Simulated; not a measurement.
# Al2S8P2, r2SCAN: a self-consistent calculation at fixed positions

Program: an electronic-structure code (development build), plane waves with its own PAW datasets. The cell is strained, with displaced atoms. It was generated, and needn't be a real material.

## Input

Lengths are in Å, energies in eV and positions fractional. Keys for the starting density, mixing and convergence are left out.

```yaml
crystal:
  lattice:
    - [5.579882, 0.289956, -0.037869]
    - [0.293057, 5.641072, 0.112052]
    - [-0.06109, 0.178848, 9.455935]
  atoms:
    - { symbol: Al, position: [0.527376, 0.982103, 0.477691] }
    - { symbol: S, position: [0.242845, 0.23261, 0.143569] }
    - { symbol: S, position: [0.801738, 0.748442, 0.121654] }
    - { symbol: S, position: [0.195526, 0.760742, 0.870562] }
    - { symbol: S, position: [0.80955, 0.253494, 0.901675] }
    - { symbol: Al, position: [0.020723, 0.990467, 0.991341] }
    - { symbol: S, position: [0.733532, 0.79065, 0.635536] }
    - { symbol: S, position: [0.283848, 0.209979, 0.638615] }
    - { symbol: S, position: [0.754998, 0.206237, 0.353388] }
    - { symbol: S, position: [0.245896, 0.778267, 0.386384] }
    - { symbol: P, position: [0.996242, 0.510322, 0.998891] }
    - { symbol: P, position: [0.950919, 0.996598, 0.491343] }
kpoints:
  mp_grid: { grid: [3, 3, 2], shift: [0.5, 0.0, 0.5] }
magnetization:
  spin_polarized: false
scf:
  occupations: { method: cold, width: 0.0673 }
  lower_state_search: "off"
hamiltonian:
  pseudopotentials: { kind: paw }
  xc: r2scan
basis:
  ecutwfc: 500
```

## Result

- Free energy: -9848.4037 eV per cell, -820.7003 eV per atom (its zero depends on the PAW datasets)
- Energy extrapolated to zero smearing: -9848.4037 eV per cell
- Valence electrons: 64
- k-points at the start of the run: 9
- Spin: not polarised

Electrons near each atom are the smooth valence density's integral over a sphere (radii in Å: Al 1.40, S 1.32, P 1.39). The spheres may overlap, only waves up to 11 Å⁻¹ are summed, and the values aren't ionic charges.

| Atom | Electrons |
|---|---|
| Al 1 | 2.89 |
| S 2 | 5.20 |
| S 3 | 5.49 |
| S 4 | 5.50 |
| S 5 | 5.60 |
| Al 6 | 3.30 |
| S 7 | 5.38 |
| S 8 | 5.10 |
| S 9 | 5.54 |
| S 10 | 5.35 |
| P 11 | 5.00 |
| P 12 | 4.96 |

Long-wave Fourier components of the smooth valence density, as the integral over the cell of the density times exp(-iG·r), in electrons:

| h k l | d, Å | Re | Im |
|---|---|---|---|
| 0 0 1 | 9.450 | 1.04 | -0.95 |
| 0 1 0 | 5.615 | 8.71 | 0.62 |
| 1 0 0 | 5.557 | 10.8 | 0.66 |
| 0 1 1 | 4.914 | -10.1 | -1.07 |
| 1 0 -1 | 4.824 | 6.44 | 0.34 |
| 1 0 1 | 4.756 | 7.83 | -0.18 |
| 0 1 -1 | 4.745 | -7.03 | -0.56 |
| 0 0 2 | 4.725 | 7.79 | 0.46 |
| 1 1 0 | 4.173 | -0.46 | 2.01 |
| 1 1 1 | 3.842 | -1.85 | -2.10 |
| 1 1 -1 | 3.793 | -2.87 | -0.36 |
| 1 -1 0 | 3.759 | -0.13 | -0.96 |
| 0 1 2 | 3.688 | 0.91 | 1.72 |
| 1 0 -2 | 3.629 | 4.47 | -0.75 |

This state isn't known to be the ground state.
